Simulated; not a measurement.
# Eu2Zn6P3, a composed functional: a self-consistent calculation at fixed positions

Program: an electronic-structure code (development build), plane waves with its own PAW datasets. The cell is a known structure type with other elements put in, at an estimated volume. It was generated, and needn't be a real material.

## Input

Lengths are in Å, energies in eV and positions fractional. Keys for the starting density, mixing and convergence are left out.

```yaml
crystal:
  lattice:
    - [3.812679, 6.603753, 0.0]
    - [-3.812679, 6.603753, 0.0]
    - [0.0, 0.0, 4.088266]
  atoms:
    - { symbol: Eu, position: [0.3333, 0.3334, 0.0] }
    - { symbol: Eu, position: [0.6667, 0.6666, 0.0] }
    - { symbol: Zn, position: [0.7107, 0.2893, 0.5] }
    - { symbol: Zn, position: [0.2893, 0.0, 0.5] }
    - { symbol: Zn, position: [0.0, 0.7107, 0.5] }
    - { symbol: P, position: [0.3808, 0.6192, 0.5] }
    - { symbol: P, position: [0.6192, 0.0, 0.5] }
    - { symbol: P, position: [0.0, 0.3808, 0.5] }
    - { symbol: Zn, position: [0.1896, 0.8104, 0.0] }
    - { symbol: Zn, position: [0.8104, 0.0, 0.0] }
    - { symbol: Zn, position: [0.0, 0.1896, 0.0] }
kpoints:
  mp_grid: { grid: [3, 3, 5], shift: [0.0, 0.0, 0.0] }
magnetization:
  spin_polarized: false
scf:
  occupations: { method: fermi_dirac }
  lower_state_search: "off"
hamiltonian:
  pseudopotentials: { kind: paw }
  xc: { exchange: { b88: 0.33, rpw86: 0.67 }, correlation: lyp }
basis:
  ecutwfc: 420
```

## Result

- Free energy: -39963.4390 eV per cell, -3633.0399 eV per atom (its zero depends on the PAW datasets)
- Energy extrapolated to zero smearing: -39963.0262 eV per cell
- Valence electrons: 121
- k-points at the start of the run: 12
- Spin: not polarised

Electrons near each atom are the smooth valence density's integral over a sphere (radii in Å: Eu 1.40, Zn 1.40, P 1.39). The spheres may overlap, only waves up to 11 Å⁻¹ are summed, and the values aren't ionic charges.

| Atom | Electrons |
|---|---|
| Eu 1 | 14.74 |
| Eu 2 | 14.74 |
| Zn 3 | 11.26 |
| Zn 4 | 11.26 |
| Zn 5 | 11.26 |
| P 6 | 4.64 |
| P 7 | 4.63 |
| P 8 | 4.64 |
| Zn 9 | 11.44 |
| Zn 10 | 11.44 |
| Zn 11 | 11.44 |

Long-wave Fourier components of the smooth valence density, as its integral over the cell times exp(-iG·r), in electrons:

| h k l | d, Å | Re | Im |
|---|---|---|---|
| 0 1 0 | 6.604 | 8.15 | 0.00 |
| 1 0 0 | 6.604 | 8.16 | 0.00 |
| 1 1 0 | 6.604 | 8.16 | 0.00 |
| 0 0 1 | 4.088 | 15.3 | 0.00 |
| 1 2 0 | 3.813 | 6.55 | -5.38 |
| 1 -1 0 | 3.813 | 6.55 | -5.38 |
| 2 1 0 | 3.813 | 6.55 | 5.38 |
| 0 1 1 | 3.476 | 1.57 | 0.00 |
| 0 1 -1 | 3.476 | 1.57 | 0.00 |
| 1 0 1 | 3.476 | 1.58 | 0.00 |
| 1 0 -1 | 3.476 | 1.58 | 0.00 |
| 1 1 1 | 3.476 | 1.58 | 0.00 |
| 1 1 -1 | 3.476 | 1.58 | 0.00 |
| 0 2 0 | 3.302 | -18.6 | 0.00 |

A later search on this cell and these settings reached a state 8.9 meV per atom lower, so the state above isn't the ground state.
